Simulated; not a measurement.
# AsK11, PBE: a self-consistent calculation at fixed positions

Program: an electronic-structure code (development build), plane waves with its own PAW datasets. The system is an isolated atom, molecule or cluster in a periodic box.

## Input

Lengths are in Å, energies in eV and positions fractional. Keys for the starting density, mixing and convergence are left out.

```yaml
crystal:
  lattice:
    - [18.611131, 0.0, 0.0]
    - [0.0, 18.611131, 0.0]
    - [0.0, 0.0, 18.611131]
  atoms:
    - { symbol: As, position: [0.5, 0.5, 0.5] }
    - { symbol: K, position: [0.5, 0.323177352, 0.409831452] }
    - { symbol: K, position: [0.5, 0.323177352, 0.590168548] }
    - { symbol: K, position: [0.500015315, 0.500026526, 0.319716995] }
    - { symbol: K, position: [0.5, 0.5, 0.680283005] }
    - { symbol: K, position: [0.346851762, 0.58843785, 0.409831452] }
    - { symbol: K, position: [0.346851762, 0.58843785, 0.590168548] }
    - { symbol: K, position: [0.346867077, 0.411588676, 0.5] }
    - { symbol: K, position: [0.653148238, 0.58843785, 0.409831452] }
    - { symbol: K, position: [0.653148238, 0.58843785, 0.590168548] }
    - { symbol: K, position: [0.653163553, 0.411588676, 0.5] }
    - { symbol: K, position: [0.500015315, 0.676849174, 0.5] }
kpoints:
  mp_grid: { grid: [1, 1, 1], shift: [0.0, 0.0, 0.0] }
magnetization:
  spin_polarized: false
scf:
  occupations: { method: fermi_dirac }
  lower_state_search: "off"
hamiltonian:
  pseudopotentials: { kind: paw }
  xc: pbe
basis:
  ecutwfc: 420
```

## Result

- Free energy: -21767.3578 eV per cell, -1813.9465 eV per atom (its zero depends on the PAW datasets)
- Energy extrapolated to zero smearing: -21767.0990 eV per cell
- Valence electrons: 114
- k-points at the start of the run: 1
- Spin: not polarised

Electrons near each atom are the smooth valence density's integral over a sphere (radii in Å: As 1.40, K 1.40). The spheres may overlap, only waves up to 11 Å⁻¹ are summed, and the values aren't ionic charges.

| Atom | Electrons |
|---|---|
| As 1 | 13.94 |
| K 2 | 7.83 |
| K 3 | 7.83 |
| K 4 | 7.82 |
| K 5 | 7.82 |
| K 6 | 7.83 |
| K 7 | 7.83 |
| K 8 | 7.83 |
| K 9 | 7.83 |
| K 10 | 7.83 |
| K 11 | 7.83 |
| K 12 | 7.83 |

Long-wave Fourier components of the smooth valence density, as its integral over the cell times exp(-iG·r), in electrons:

| h k l | d, Å | Re | Im |
|---|---|---|---|
| 0 0 1 | 18.611 | -93.3 | 0.00 |
| 0 1 0 | 18.611 | -89.0 | 1.40 |
| 1 0 0 | 18.611 | -89.0 | 0.00 |
| 0 1 1 | 13.160 | 71.6 | -0.97 |
| 0 1 -1 | 13.160 | 71.6 | -0.97 |
| 1 0 1 | 13.160 | 71.6 | 0.00 |
| 1 0 -1 | 13.160 | 71.6 | 0.00 |
| 1 1 0 | 13.160 | 68.4 | 2.51 |
| 1 -1 0 | 13.160 | 68.4 | -2.52 |
| 1 1 1 | 10.745 | -53.9 | -1.74 |
| 1 1 -1 | 10.745 | -53.8 | -1.74 |
| 1 -1 1 | 10.745 | -53.8 | 1.74 |
| 1 -1 -1 | 10.745 | -53.9 | 1.74 |
| 0 0 2 | 9.306 | 49.8 | 0.00 |

This state isn't known to be the ground state.
